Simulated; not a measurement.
# Ni2TiO6Ag3, PBE with spin-orbit coupling: a self-consistent calculation at fixed positions

Program: an electronic-structure code (development build), plane waves with its own PAW datasets. The cell is a known structure type with other elements put in, then strained and with its atoms displaced. It was generated, and needn't be a real material.

## Input

Lengths are in Å, energies in eV and positions fractional. Keys for the starting density, mixing and convergence are left out.

```yaml
crystal:
  lattice:
    - [2.637375, 4.586938, 0.143707]
    - [2.522007, -4.520282, -0.097617]
    - [1.701742, -0.142123, -6.216357]
  atoms:
    - { symbol: Ni, position: [0.336575, 0.643163, 0.001211] }
    - { symbol: Ni, position: [0.673158, 0.350902, 0.000494] }
    - { symbol: Ti, position: [0.995286, 0.002171, 0.000152] }
    - { symbol: O, position: [0.396228, 0.400762, 0.818755] }
    - { symbol: O, position: [0.586734, 0.58659, 0.199491] }
    - { symbol: O, position: [0.723042, 0.071511, 0.804921] }
    - { symbol: O, position: [0.964403, 0.269248, 0.17308] }
    - { symbol: O, position: [0.288978, 0.958278, 0.161567] }
    - { symbol: O, position: [0.076634, 0.734328, 0.83062] }
    - { symbol: Ag, position: [0.834607, 0.177251, 0.486109] }
    - { symbol: Ag, position: [0.152623, 0.836346, 0.507278] }
    - { symbol: Ag, position: [0.482993, 0.486278, 0.511614] }
kpoints:
  mp_grid: { grid: [4, 4, 3], shift: [0.0, 0.5, 0.5] }
magnetization:
  noncollinear: true
  spin_orbit: true
scf:
  occupations: { method: cold, width: 0.0551 }
hamiltonian:
  pseudopotentials: { kind: paw_fr }
  xc: pbe
basis:
  ecutwfc: 420
```

## Result

- Free energy: -40359.2939 eV per cell, -3363.2745 eV per atom (its zero depends on the PAW datasets)
- Energy extrapolated to zero smearing: -40359.2932 eV per cell
- Valence electrons: 141
- k-points at the start of the run: 24
- Spin: spinor wavefunctions, with every site's spin moment under 0.01 μB

Electrons near each atom are the smooth valence density's integral over a sphere (radii in Å: Ni 1.38, Ti 1.40, O 0.95, Ag 1.40). The spheres may overlap, only waves up to 11 Å⁻¹ are summed, and the values aren't ionic charges.

| Atom | Electrons |
|---|---|
| Ni 1 | 17.91 |
| Ni 2 | 17.71 |
| Ti 3 | 11.27 |
| O 4 | 5.70 |
| O 5 | 5.65 |
| O 6 | 5.61 |
| O 7 | 5.70 |
| O 8 | 5.60 |
| O 9 | 5.65 |
| Ag 10 | 18.31 |
| Ag 11 | 18.13 |
| Ag 12 | 18.43 |

Long-wave Fourier components of the smooth valence density, as its integral over the cell times exp(-iG·r), in electrons:

| h k l | d, Å | Re | Im |
|---|---|---|---|
| 0 0 1 | 6.225 | 6.81 | 0.57 |
| 1 -1 0 | 4.548 | -2.16 | 0.44 |
| 1 0 0 | 4.444 | -5.85 | -1.91 |
| 0 1 0 | 4.303 | -10.4 | -3.66 |
| 0 1 1 | 4.035 | -10.7 | 0.42 |
| 1 0 1 | 4.024 | -5.81 | -1.32 |
| 1 -1 -1 | 3.768 | -6.49 | 1.37 |
| 1 -1 1 | 3.583 | -2.88 | 0.80 |
| 1 0 -1 | 3.313 | -7.91 | 0.61 |
| 0 1 -1 | 3.191 | -6.51 | 1.35 |
| 0 0 2 | 3.112 | 56.2 | -1.43 |
| 0 1 2 | 2.881 | -7.58 | -0.25 |
| 1 0 2 | 2.834 | -6.79 | 0.84 |
| 2 -1 0 | 2.636 | -20.3 | -4.86 |

A later search on this cell and these settings reached a state 58 meV per atom lower, so the state above isn't the ground state.
